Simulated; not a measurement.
# BiSb, r2SCAN with spin-orbit coupling: a self-consistent calculation at fixed positions

Program: an electronic-structure code (development build), plane waves with its own PAW datasets. The cell is a known structure type with other elements put in, then strained and with its atoms displaced. It was generated, and needn't be a real material.

## Input

Lengths are in Å, energies in eV and positions fractional. Keys for the starting density, mixing and convergence are left out.

```yaml
crystal:
  lattice:
    - [3.901883, 0.034436, -0.057024]
    - [0.034436, 3.806272, 0.050253]
    - [-0.057024, 0.050253, 3.962792]
  atoms:
    - { symbol: Bi, position: [0.964412, 0.011871, 0.943838] }
    - { symbol: Sb, position: [0.521035, 0.402954, 0.522799] }
kpoints:
  mp_grid: { grid: [5, 5, 5], shift: [0.0, 0.5, 0.0] }
magnetization:
  noncollinear: true
  spin_orbit: true
scf:
  occupations: { method: fermi_dirac }
hamiltonian:
  pseudopotentials: { kind: paw_fr }
  xc: r2scan
basis:
  ecutwfc: 500
```

## Result

- Free energy: -18864.9100 eV per cell, -9432.4550 eV per atom (its zero depends on the PAW datasets)
- Energy extrapolated to zero smearing: -18864.8859 eV per cell
- Valence electrons: 30
- k-points at the start of the run: 63
- Spin: spinor wavefunctions, with every site's spin moment under 0.01 μB

Electrons near each atom are the smooth valence density's integral over a sphere (radii in Å: Bi 1.40, Sb 1.40). The spheres may overlap, only waves up to 11 Å⁻¹ are summed, and the values aren't ionic charges.

| Atom | Electrons |
|---|---|
| Bi 1 | 12.88 |
| Sb 2 | 13.07 |

Long-wave Fourier components of the smooth valence density, as its integral over the cell times exp(-iG·r), in electrons:

| h k l | d, Å | Re | Im |
|---|---|---|---|
| 0 0 1 | 3.961 | -1.19 | 5.03 |
| 1 0 0 | 3.900 | -0.85 | 3.62 |
| 0 1 0 | 3.805 | 1.15 | -6.75 |
| 1 0 -1 | 2.821 | 15.7 | -0.86 |
| 0 1 1 | 2.780 | 14.4 | 5.71 |
| 1 1 0 | 2.749 | 14.3 | 4.83 |
| 1 0 1 | 2.739 | 13.8 | 1.65 |
| 0 1 -1 | 2.708 | 12.3 | 2.63 |
| 1 -1 0 | 2.699 | 12.6 | -3.40 |
| 1 -1 -1 | 2.272 | -0.12 | 3.48 |
| 1 1 -1 | 2.260 | -0.15 | -4.95 |
| 1 1 1 | 2.256 | -1.58 | 0.40 |
| 1 -1 1 | 2.191 | -0.02 | 8.03 |
| 0 0 2 | 1.980 | 8.73 | 1.13 |

This state isn't known to be the ground state.
